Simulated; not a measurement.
# Sr2Cr2O8, a composed functional: a self-consistent calculation at fixed positions

Program: an electronic-structure code (development build), plane waves with its own PAW datasets. The cell matches entry 1547818 of the Crystallography Open Database, at 0.993 times its volume per atom.

## Input

Lengths are in Å, energies in eV and positions fractional. Keys for the starting density, mixing and convergence are left out.

```yaml
crystal:
  lattice:
    - [0.0, 4.957614, 0.0]
    - [4.957614, 0.0, 0.0]
    - [2.478807, 2.478807, -5.907242]
  atoms:
    - { symbol: Sr, position: [0.875, 0.625, 0.75] }
    - { symbol: Sr, position: [0.125, 0.375, 0.25] }
    - { symbol: Cr, position: [0.375, 0.125, 0.75] }
    - { symbol: Cr, position: [0.625, 0.875, 0.25] }
    - { symbol: O, position: [0.1577, 0.2824, 0.9098] }
    - { symbol: O, position: [0.7824, 0.9325, 0.4098] }
    - { symbol: O, position: [0.4325, 0.8078, 0.9098] }
    - { symbol: O, position: [0.3078, 0.6577, 0.4098] }
    - { symbol: O, position: [0.8423, 0.7176, 0.0902] }
    - { symbol: O, position: [0.2176, 0.0675, 0.5902] }
    - { symbol: O, position: [0.5675, 0.1922, 0.0902] }
    - { symbol: O, position: [0.6922, 0.3423, 0.5902] }
kpoints:
  mp_grid: { grid: [4, 4, 3], shift: [0.5, 0.5, 0.5] }
magnetization:
  spin_polarized: false
scf:
  occupations: { method: methfessel_paxton, width: 0.0156 }
  lower_state_search: "off"
hamiltonian:
  pseudopotentials: { kind: paw }
  xc: { exchange: r2scan, correlation: pbesol }
basis:
  ecutwfc: 500
```

## Result

- Free energy: -18464.7919 eV per cell, -1538.7327 eV per atom (its zero depends on the PAW datasets)
- Energy extrapolated to zero smearing: -18464.7919 eV per cell
- Valence electrons: 96
- k-points at the start of the run: 24
- Spin: not polarised

Electrons near each atom are the smooth valence density's integral over a sphere (radii in Å: Sr 1.40, Cr 1.40, O 0.95). The spheres may overlap, only waves up to 11 Å⁻¹ are summed, and the values aren't ionic charges.

| Atom | Electrons |
|---|---|
| Sr 1 | 8.19 |
| Sr 2 | 8.19 |
| Cr 3 | 16.68 |
| Cr 4 | 16.68 |
| O 5 | 5.78 |
| O 6 | 5.78 |
| O 7 | 5.78 |
| O 8 | 5.78 |
| O 9 | 5.78 |
| O 10 | 5.78 |
| O 11 | 5.78 |
| O 12 | 5.78 |

Long-wave Fourier components of the smooth valence density, as its integral over the cell times exp(-iG·r), in electrons:

| h k l | d, Å | Re | Im |
|---|---|---|---|
| 0 1 0 | 4.571 | 11.8 | 0.00 |
| 0 1 1 | 4.571 | 11.8 | 0.00 |
| 1 0 0 | 4.571 | -11.8 | 0.00 |
| 1 0 1 | 4.571 | 11.8 | 0.00 |
| 0 1 -1 | 3.084 | -14.2 | 0.00 |
| 1 0 -1 | 3.084 | -14.2 | 0.00 |
| 0 1 2 | 3.084 | -14.2 | 0.00 |
| 1 0 2 | 3.084 | 14.2 | 0.00 |
| 1 1 0 | 3.015 | -28.7 | 0.00 |
| 1 1 2 | 3.015 | 28.7 | 0.00 |
| 1 -1 1 | 3.015 | 28.7 | 0.00 |
| 1 -1 -1 | 3.015 | -28.7 | 0.00 |
| 0 0 2 | 2.954 | -12.2 | 0.00 |
| 0 2 1 | 2.479 | 5.41 | 0.00 |

This state isn't known to be the ground state.
